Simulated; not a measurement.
# Pd3B2, PBEsol: a self-consistent calculation at fixed positions

Program: an electronic-structure code (development build), plane waves with its own PAW datasets. The cell is a crystal's, with a point defect. It was generated, and needn't be a real material.

## Input

Lengths are in Å, energies in eV and positions fractional. Keys for the starting density, mixing and convergence are left out.

```yaml
crystal:
  lattice:
    - [4.68639, -0.008869, 0.001896]
    - [-0.009692, 5.174199, -0.00042]
    - [0.001256, -0.000254, 3.154819]
  atoms:
    - { symbol: Pd, position: [0.249046, 0.366836, 0.990417] }
    - { symbol: Pd, position: [0.763861, 0.649658, 0.964223] }
    - { symbol: Pd, position: [0.256279, 0.861462, 0.516919] }
    - { symbol: B, position: [0.995586, 0.992374, 0.989564] }
    - { symbol: B, position: [0.482811, 0.493544, 0.502607] }
kpoints:
  mp_grid: { grid: [4, 4, 6], shift: [0.0, 0.5, 0.0] }
magnetization:
  spin_polarized: false
scf:
  occupations: { method: gaussian, width: 0.0741 }
  lower_state_search: "off"
hamiltonian:
  pseudopotentials: { kind: paw }
  xc: pbesol
basis:
  ecutwfc: 420
```

## Result

- Free energy: -21023.9872 eV per cell, -4204.7974 eV per atom (its zero depends on the PAW datasets)
- Energy extrapolated to zero smearing: -21023.9851 eV per cell
- Valence electrons: 60
- k-points at the start of the run: 48
- Spin: not polarised

Electrons near each atom are the smooth valence density's integral over a sphere (radii in Å: Pd 1.40, B 1.15). The spheres may overlap, only waves up to 11 Å⁻¹ are summed, and the values aren't ionic charges.

| Atom | Electrons |
|---|---|
| Pd 1 | 17.51 |
| Pd 2 | 17.43 |
| Pd 3 | 17.42 |
| B 4 | 2.72 |
| B 5 | 3.00 |

Long-wave Fourier components of the smooth valence density, as its integral over the cell times exp(-iG·r), in electrons:

| h k l | d, Å | Re | Im |
|---|---|---|---|
| 0 1 0 | 5.174 | -9.43 | 12.7 |
| 1 0 0 | 4.686 | 0.78 | -15.0 |
| 1 -1 0 | 3.480 | 12.2 | -7.65 |
| 1 1 0 | 3.467 | -7.91 | -6.31 |
| 0 0 1 | 3.155 | 11.7 | 4.84 |
| 0 1 -1 | 2.694 | -15.5 | -6.38 |
| 0 1 1 | 2.693 | -20.1 | -8.47 |
| 1 0 1 | 2.618 | 2.64 | 10.2 |
| 1 0 -1 | 2.616 | 3.75 | 9.81 |
| 0 2 0 | 2.587 | -3.95 | 10.6 |
| 2 0 0 | 2.343 | -25.7 | 2.30 |
| 1 -1 1 | 2.338 | 22.0 | 6.93 |
| 1 -1 -1 | 2.337 | 18.9 | 4.42 |
| 1 1 1 | 2.334 | -19.7 | 6.10 |

This state isn't known to be the ground state.
